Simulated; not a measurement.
# V2N2, PBE +U: a self-consistent calculation at fixed positions

Program: an electronic-structure code (development build), plane waves with its own PAW datasets. The cell is a known structure type with other elements put in, then strained and with its atoms displaced. It was generated, and needn't be a real material.

## Input

Lengths are in Å, energies in eV and positions fractional. Keys for the starting density, mixing and convergence are left out.

```yaml
crystal:
  lattice:
    - [3.150778, 0.020693, 0.025168]
    - [-1.557469, 2.664965, 0.005203]
    - [0.040301, 0.032887, 4.945942]
  atoms:
    - { symbol: V, position: [0.621355, 0.30194, 0.019572], spin: 2, spin_axis: [0.00815, 0.00665, 0.99994] }
    - { symbol: V, position: [0.3425, 0.66442, 0.500241], spin: -2, spin_axis: [0.00815, 0.00665, 0.99994] }
    - { symbol: "N", position: [0.68793, 0.342052, 0.358104] }
    - { symbol: "N", position: [0.310912, 0.658887, 0.887122] }
kpoints:
  mp_grid: { grid: [7, 7, 4], shift: [0.0, 0.5, 0.5] }
magnetization:
  noncollinear: true
  spin_orbit: false
scf:
  occupations: { method: cold, width: 0.1747 }
hamiltonian:
  pseudopotentials: { kind: paw }
  xc: pbe
  hubbard:
    sites: [{ species: V, l: d, u_eff: 6.2 }]
    projectors: all-electron-ortho-atomic
basis:
  ecutwfc: 420
```

## Result

- Free energy: -6584.7782 eV per cell, -1646.1945 eV per atom (its zero depends on the PAW datasets)
- Energy extrapolated to zero smearing: -6584.7782 eV per cell
- Valence electrons: 36
- k-points at the start of the run: 196
- Spin: spinor wavefunctions
- Total spin moment of the cell: about (0.0, 0.0, 4.0) μB

Electrons near each atom are the smooth valence density's integral over a sphere (radii in Å: V 1.40, N 1.02). The spheres may overlap, only waves up to 11 Å⁻¹ are summed, and the values aren't ionic charges. The spin moments are the program's own, under a smooth weight round each atom that overlaps its neighbours', so an atom can show some of a neighbour's spin and they needn't add up to the total.

| Atom | Electrons | Spin moment (x, y, z), μB |
|---|---|---|
| V 1 | 13.76 | 0.01, 0.01, 1.69 |
| V 2 | 13.11 | 0.02, 0.01, 1.92 |
| N 3 | 5.39 | 0.00, 0.00, 0.43 |
| N 4 | 5.23 | 0.00, 0.00, 0.33 |

Eigenvalues of the Hubbard occupation matrices (spin and orbital together):

- V 1 3d: 0.08 0.09 0.16 0.19 0.23 0.29 0.33 0.36 0.91 0.94
- V 2 3d: 0.06 0.07 0.14 0.15 0.17 0.31 0.33 0.38 0.96 0.96

Long-wave Fourier components of the smooth valence density, as its integral over the cell times exp(-iG·r), in electrons:

| h k l | d, Å | Re | Im |
|---|---|---|---|
| 0 0 1 | 4.945 | 0.54 | -1.85 |
| 1 0 0 | 2.730 | -12.4 | -1.13 |
| 1 -1 0 | 2.699 | -10.4 | -0.10 |
| 0 1 0 | 2.675 | -9.93 | -0.69 |
| 0 0 2 | 2.473 | 13.9 | 4.17 |
| 1 0 1 | 2.411 | 3.10 | 7.76 |
| 1 -1 1 | 2.376 | -4.19 | -8.70 |
| 1 0 -1 | 2.370 | -5.57 | 6.14 |
| 0 1 1 | 2.366 | -3.03 | -8.65 |
| 1 -1 -1 | 2.362 | 3.97 | -9.75 |
| 0 1 -1 | 2.340 | 5.28 | -9.54 |
| 1 0 2 | 1.852 | -5.70 | -1.87 |
| 1 -1 2 | 1.830 | -5.47 | -0.71 |
| 0 1 2 | 1.828 | -5.42 | -1.13 |

This state isn't known to be the ground state.
